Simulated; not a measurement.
# SeNd, a composed functional: a self-consistent calculation at fixed positions

Program: an electronic-structure code (development build), plane waves with its own PAW datasets. The cell matches entry 1537356 of the Crystallography Open Database, at 0.976 times its volume per atom.

## Input

Lengths are in Å, energies in eV and positions fractional. Keys for the starting density, mixing and convergence are left out.

```yaml
crystal:
  lattice:
    - [0.0, 2.916146, 2.916146]
    - [2.916146, 0.0, 2.916146]
    - [2.916146, 2.916146, 0.0]
  atoms:
    - { symbol: Se, position: [0.5, 0.5, 0.5] }
    - { symbol: Nd, position: [0.0, 0.0, 0.0] }
kpoints:
  mp_grid: { grid: [3, 3, 3], shift: [0, 0, 0] }
magnetization:
  spin_polarized: false
scf:
  occupations: { method: fermi_dirac }
hamiltonian:
  pseudopotentials: { kind: paw }
  xc:
    exchange: pbe
    correlation: pbe
    exx: [{ coeff: 0.268, omega: 0.46 }, { coeff: 0.086 }]
basis:
  ecutwfc: 420
```

## Result

The hybrid ran on the mesh above. Its free energy and density were then corrected to a 5×5×5 mesh, by adding the change that a PBE run showed between the two meshes.

- Free energy: -12804.8358 eV per cell, -6402.4179 eV per atom (its zero depends on the PAW datasets)
- Valence electrons: 30
- Spin: not polarised

Electrons near each atom are the smooth valence density's integral over a sphere (radii in Å: Se 1.40, Nd 1.40). The spheres may overlap, only waves up to 11 Å⁻¹ are summed, and the values aren't ionic charges.

| Atom | Electrons |
|---|---|
| Se 1 | 15.29 |
| Nd 2 | 11.64 |

Long-wave Fourier components of the smooth valence density, as its integral over the cell times exp(-iG·r), in electrons:

| h k l | d, Å | Re | Im |
|---|---|---|---|
| 0 0 1 | 3.367 | -4.22 | 0.00 |
| 0 1 0 | 3.367 | -4.22 | 0.00 |
| 1 0 0 | 3.367 | -4.21 | 0.00 |
| 1 1 1 | 3.367 | -4.21 | 0.00 |
| 0 1 1 | 2.916 | 17.1 | 0.00 |
| 1 0 1 | 2.916 | 17.1 | 0.00 |
| 1 1 0 | 2.916 | 17.1 | 0.00 |
| 0 1 -1 | 2.062 | 11.4 | 0.00 |
| 1 0 -1 | 2.062 | 11.4 | 0.00 |
| 1 1 2 | 2.062 | 11.5 | 0.00 |
| 1 -1 0 | 2.062 | 11.5 | 0.00 |
| 1 2 1 | 2.062 | 11.4 | 0.00 |
| 2 1 1 | 2.062 | 11.5 | 0.00 |
| 0 1 2 | 1.758 | -4.51 | 0.00 |

A later search on this cell and these settings reached a lower state, so the state above isn't the ground state.
